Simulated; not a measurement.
# Yb2Bi2Au2, LDA with spin-orbit coupling: a self-consistent calculation at fixed positions

Program: an electronic-structure code (development build), plane waves with its own PAW datasets. The cell matches entry 1510603 of the Crystallography Open Database, at 0.976 times its volume per atom.

## Input

Lengths are in Å, energies in eV and positions fractional. Keys for the starting density, mixing and convergence are left out.

```yaml
crystal:
  lattice:
    - [3.39566456, 6.79132912, 3.39566456]
    - [3.39566456, 0.0, 3.39566456]
    - [-3.39566456, 0.0, 3.39566456]
  atoms:
    - { symbol: Yb, position: [0.25, 0.25, 0.0], spin: 1, spin_axis: [-0.70711, 0.0, 0.70711] }
    - { symbol: Yb, position: [0.75, 0.25, 0.5], spin: 1, spin_axis: [-0.70711, 0.0, 0.70711] }
    - { symbol: Bi, position: [0.0, 0.5, 0.5] }
    - { symbol: Bi, position: [0.5, 0.5, 0.0] }
    - { symbol: Au, position: [0.0, 0.0, 0.0] }
    - { symbol: Au, position: [0.5, 0.0, 0.5] }
kpoints:
  mp_grid: { grid: [3, 5, 4], shift: [0.0, 0.5, 0.0] }
magnetization:
  noncollinear: true
  spin_orbit: true
scf:
  occupations: { method: fermi_dirac }
hamiltonian:
  pseudopotentials: { kind: paw_fr }
  xc: lda
basis:
  ecutwfc: 420
```

## Result

- Free energy: -77207.5295 eV per cell, -12867.9216 eV per atom (its zero depends on the PAW datasets)
- Energy extrapolated to zero smearing: -77207.3595 eV per cell
- Valence electrons: 116
- k-points at the start of the run: 45
- Spin: spinor wavefunctions, with every site's spin moment under 0.01 μB

Electrons near each atom are the smooth valence density's integral over a sphere (radii in Å: Yb 1.40, Bi 1.40, Au 1.40). The spheres may overlap, only waves up to 11 Å⁻¹ are summed, and the values aren't ionic charges.

| Atom | Electrons |
|---|---|
| Yb 1 | 22.19 |
| Yb 2 | 22.19 |
| Bi 3 | 13.05 |
| Bi 4 | 13.05 |
| Au 5 | 17.82 |
| Au 6 | 17.82 |

Long-wave Fourier components of the smooth valence density, as the integral over the cell of the density times exp(-iG·r), in electrons:

| h k l | d, Å | Re | Im |
|---|---|---|---|
| 0 1 0 | 3.921 | 8.19 | -37.4 |
| 1 0 1 | 3.921 | 8.17 | -37.4 |
| 1 0 -1 | 3.921 | 8.17 | -37.4 |
| 2 1 0 | 3.921 | 8.19 | 37.4 |
| 1 1 1 | 3.396 | 8.66 | 0.00 |
| 1 1 -1 | 3.396 | 8.66 | 0.00 |
| 2 0 0 | 3.396 | 8.65 | 0.00 |
| 0 0 2 | 2.401 | 58.4 | 0.00 |
| 1 -1 1 | 2.401 | 58.4 | 0.00 |
| 1 -1 -1 | 2.401 | 58.4 | 0.00 |
| 2 2 0 | 2.401 | 58.4 | 0.00 |
| 3 1 1 | 2.401 | 58.4 | 0.00 |
| 3 1 -1 | 2.401 | 58.4 | 0.00 |
| 0 1 2 | 2.048 | 5.52 | -24.2 |

This state isn't known to be the ground state.
